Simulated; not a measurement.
# Sr2CuSe3, r2SCAN +U: a self-consistent calculation at fixed positions

Program: an electronic-structure code (development build), plane waves with its own PAW datasets. The cell is a known structure type with other elements put in, then strained and with its atoms displaced. It was generated, and needn't be a real material.

## Input

Lengths are in Å, energies in eV and positions fractional. Keys for the starting density, mixing and convergence are left out.

```yaml
crystal:
  lattice:
    - [-0.010193, 0.025625, 4.076731]
    - [-0.018108, -4.45411, -0.028765]
    - [7.399947, 2.243608, -2.042537]
  atoms:
    - { symbol: Sr, position: [0.336679, 0.838318, 0.701171] }
    - { symbol: Sr, position: [0.63765, 0.152274, 0.307053] }
    - { symbol: Cu, position: [0.98138, 0.484957, 0.002304] }
    - { symbol: Se, position: [0.138552, 0.657644, 0.315023] }
    - { symbol: Se, position: [0.832222, 0.39646, 0.706398] }
    - { symbol: Se, position: [0.00083, 0.001461, 0.005302] }
kpoints:
  mp_grid: { grid: [5, 4, 3], shift: [0.5, 0.5, 0.0] }
magnetization:
  spin_polarized: true
scf:
  occupations: { method: fermi_dirac, width: 0.0509 }
hamiltonian:
  pseudopotentials: { kind: paw }
  xc: r2scan
  hubbard:
    projectors: all-electron-ortho-atomic
    sites: [{ species: Cu, l: d, u_eff: 6.24 }]
    double_counting: amf
basis:
  ecutwfc: 500
```

## Result

- Free energy: -30183.6196 eV per cell, -5030.6033 eV per atom (its zero depends on the PAW datasets)
- Energy extrapolated to zero smearing: -30183.6196 eV per cell
- Valence electrons: 87
- k-points at the start of the run: 30
- Spin: collinear, with every site's spin moment under 0.01 μB

Electrons near each atom are the smooth valence density's integral over a sphere (radii in Å: Sr 1.40, Cu 1.40, Se 1.40). The spheres may overlap, only waves up to 11 Å⁻¹ are summed, and the values aren't ionic charges.

| Atom | Electrons |
|---|---|
| Sr 1 | 8.17 |
| Sr 2 | 8.13 |
| Cu 3 | 19.15 |
| Se 4 | 15.31 |
| Se 5 | 15.39 |
| Se 6 | 15.49 |

Eigenvalues of the Hubbard occupation matrices (spin up; spin down):

- Cu 3 3d: 0.85 0.98 0.99 0.99 1.00; 0.85 0.98 0.99 0.99 1.00

Long-wave Fourier components of the smooth valence density, as its integral over the cell times exp(-iG·r), in electrons:

| h k l | d, Å | Re | Im |
|---|---|---|---|
| 0 0 1 | 7.386 | 17.4 | 0.07 |
| 0 1 -1 | 4.274 | -7.32 | 0.20 |
| 0 1 0 | 4.255 | -13.7 | 1.56 |
| 1 0 -1 | 3.935 | 36.3 | 4.07 |
| 1 0 0 | 3.924 | 36.0 | 2.56 |
| 0 0 2 | 3.693 | -0.07 | 1.77 |
| 0 1 -2 | 3.316 | 9.98 | -2.82 |
| 0 1 1 | 3.290 | 7.39 | -6.78 |
| 1 0 -2 | 3.148 | 14.1 | -0.80 |
| 1 0 1 | 3.132 | 13.5 | 1.05 |
| 1 -1 0 | 3.026 | -34.0 | -6.39 |
| 1 1 -1 | 2.988 | -34.0 | -4.08 |
| 1 -1 1 | 2.802 | 8.38 | 1.51 |
| 1 -1 -1 | 2.799 | 3.42 | 1.46 |

This state isn't known to be the ground state.
